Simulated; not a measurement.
# NaO3, r2SCAN: a self-consistent calculation at fixed positions

Program: an electronic-structure code (development build), plane waves with its own PAW datasets. The cell matches entry 1008882 of the Crystallography Open Database, at 1.021 times its volume per atom.

## Input

Lengths are in Å, energies in eV and positions fractional. Keys for the starting density, mixing and convergence are left out.

```yaml
crystal:
  lattice:
    - [-1.76565107, 2.90514297, 2.65330987]
    - [1.76565107, -2.90514297, 2.65330987]
    - [1.76565107, 2.90514297, -2.65330987]
  atoms:
    - { symbol: Na, position: [0.5074, 0.0, 0.5074] }
    - { symbol: O, position: [0.0106, 0.0, 0.0106] }
    - { symbol: O, position: [0.095, 0.2139, 0.8811] }
    - { symbol: O, position: [0.6672, 0.7861, 0.8811] }
kpoints:
  mp_grid: { grid: [5, 6, 6], shift: [0.0, 0.5, 0.0] }
magnetization:
  spin_polarized: false
scf:
  occupations: { method: fermi_dirac }
  lower_state_search: "off"
hamiltonian:
  pseudopotentials: { kind: paw }
  xc: r2scan
basis:
  ecutwfc: 500
```

## Result

- Free energy: -3188.7373 eV per cell, -797.1843 eV per atom (its zero depends on the PAW datasets)
- Energy extrapolated to zero smearing: -3188.6906 eV per cell
- Valence electrons: 27
- k-points at the start of the run: 90
- Spin: not polarised

Electrons near each atom are the smooth valence density's integral over a sphere (radii in Å: Na 1.40, O 0.95). The spheres may overlap, only waves up to 11 Å⁻¹ are summed, and the values aren't ionic charges.

| Atom | Electrons |
|---|---|
| Na 1 | 8.31 |
| O 2 | 5.90 |
| O 3 | 5.74 |
| O 4 | 5.74 |

Long-wave Fourier components of the smooth valence density, as its integral over the cell times exp(-iG·r), in electrons:

| h k l | d, Å | Re | Im |
|---|---|---|---|
| 0 1 -1 | 3.918 | -0.97 | -1.51 |
| 1 0 0 | 3.918 | -0.97 | 1.51 |
| 0 0 1 | 3.018 | 3.87 | 5.95 |
| 1 -1 0 | 3.018 | 3.87 | 5.95 |
| 0 1 0 | 2.940 | 12.6 | 0.00 |
| 1 0 -1 | 2.940 | 12.6 | 0.00 |
| 1 -1 1 | 2.905 | 11.2 | 7.20 |
| 1 1 -1 | 2.653 | 2.79 | 0.00 |
| 0 1 -2 | 2.066 | 8.29 | -0.29 |
| 1 -2 1 | 2.066 | 8.29 | 0.29 |
| 2 -1 0 | 2.066 | 8.29 | 0.29 |
| 1 0 1 | 2.066 | 8.29 | 0.29 |
| 0 2 -1 | 1.993 | -6.42 | 3.66 |
| 1 1 -2 | 1.993 | -6.42 | 3.66 |

This state isn't known to be the ground state.
